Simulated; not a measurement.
# La2O2Te, ωPBEh: a self-consistent calculation at fixed positions

Program: an electronic-structure code (development build), plane waves with its own PAW datasets. The cell matches entry 1534209 of the Crystallography Open Database, at 0.980 times its volume per atom.

## Input

Lengths are in Å, energies in eV and positions fractional. Keys for the starting density, mixing and convergence are left out.

```yaml
crystal:
  lattice:
    - [0.0, 4.084847, 0.0]
    - [4.084847, 0.0, 0.0]
    - [2.042424, 2.042424, -6.495235]
  atoms:
    - { symbol: La, position: [0.346, 0.346, 0.308] }
    - { symbol: La, position: [0.654, 0.654, 0.692] }
    - { symbol: O, position: [0.75, 0.25, 0.5] }
    - { symbol: O, position: [0.25, 0.75, 0.5] }
    - { symbol: Te, position: [0.0, 0.0, 0.0] }
kpoints:
  mp_grid: { grid: [3, 3, 2], shift: [0, 0, 0] }
magnetization:
  spin_polarized: false
scf:
  occupations: { method: gaussian, width: 0.0269 }
hamiltonian:
  pseudopotentials: { kind: paw }
  xc: wpbeh
basis:
  ecutwfc: 420
```

## Result

The hybrid ran on the mesh above. Its free energy and density were then corrected to a 5×5×3 mesh, by adding the change that a PBE run showed between the two meshes.

- Free energy: -20626.5288 eV per cell, -4125.3058 eV per atom (its zero depends on the PAW datasets)
- Valence electrons: 50
- k-points at the start of the run: 8
- Spin: not polarised

Electrons near each atom are the smooth valence density's integral over a sphere (radii in Å: La 1.40, O 0.95, Te 1.40). The spheres may overlap, only waves up to 11 Å⁻¹ are summed, and the values aren't ionic charges.

| Atom | Electrons |
|---|---|
| La 1 | 8.19 |
| La 2 | 8.19 |
| O 3 | 5.74 |
| O 4 | 5.74 |
| Te 5 | 14.24 |

Long-wave Fourier components of the smooth valence density, as its integral over the cell times exp(-iG·r), in electrons:

| h k l | d, Å | Re | Im |
|---|---|---|---|
| 0 0 1 | 6.495 | -3.48 | 0.00 |
| 0 1 1 | 3.897 | 5.05 | 0.00 |
| 1 0 1 | 3.897 | 5.05 | 0.00 |
| 0 1 0 | 3.897 | 5.05 | 0.00 |
| 1 0 0 | 3.897 | 5.05 | 0.00 |
| 0 0 2 | 3.248 | 13.0 | 0.00 |
| 0 1 2 | 2.971 | 17.0 | 0.00 |
| 0 1 -1 | 2.971 | 17.0 | 0.00 |
| 1 0 2 | 2.971 | 17.0 | 0.00 |
| 1 0 -1 | 2.971 | 17.0 | 0.00 |
| 1 1 1 | 2.888 | 7.57 | 0.00 |
| 1 -1 0 | 2.888 | 7.58 | 0.00 |
| 1 1 0 | 2.639 | 14.4 | 0.00 |
| 1 1 2 | 2.639 | 14.4 | 0.00 |

This state isn't known to be the ground state.
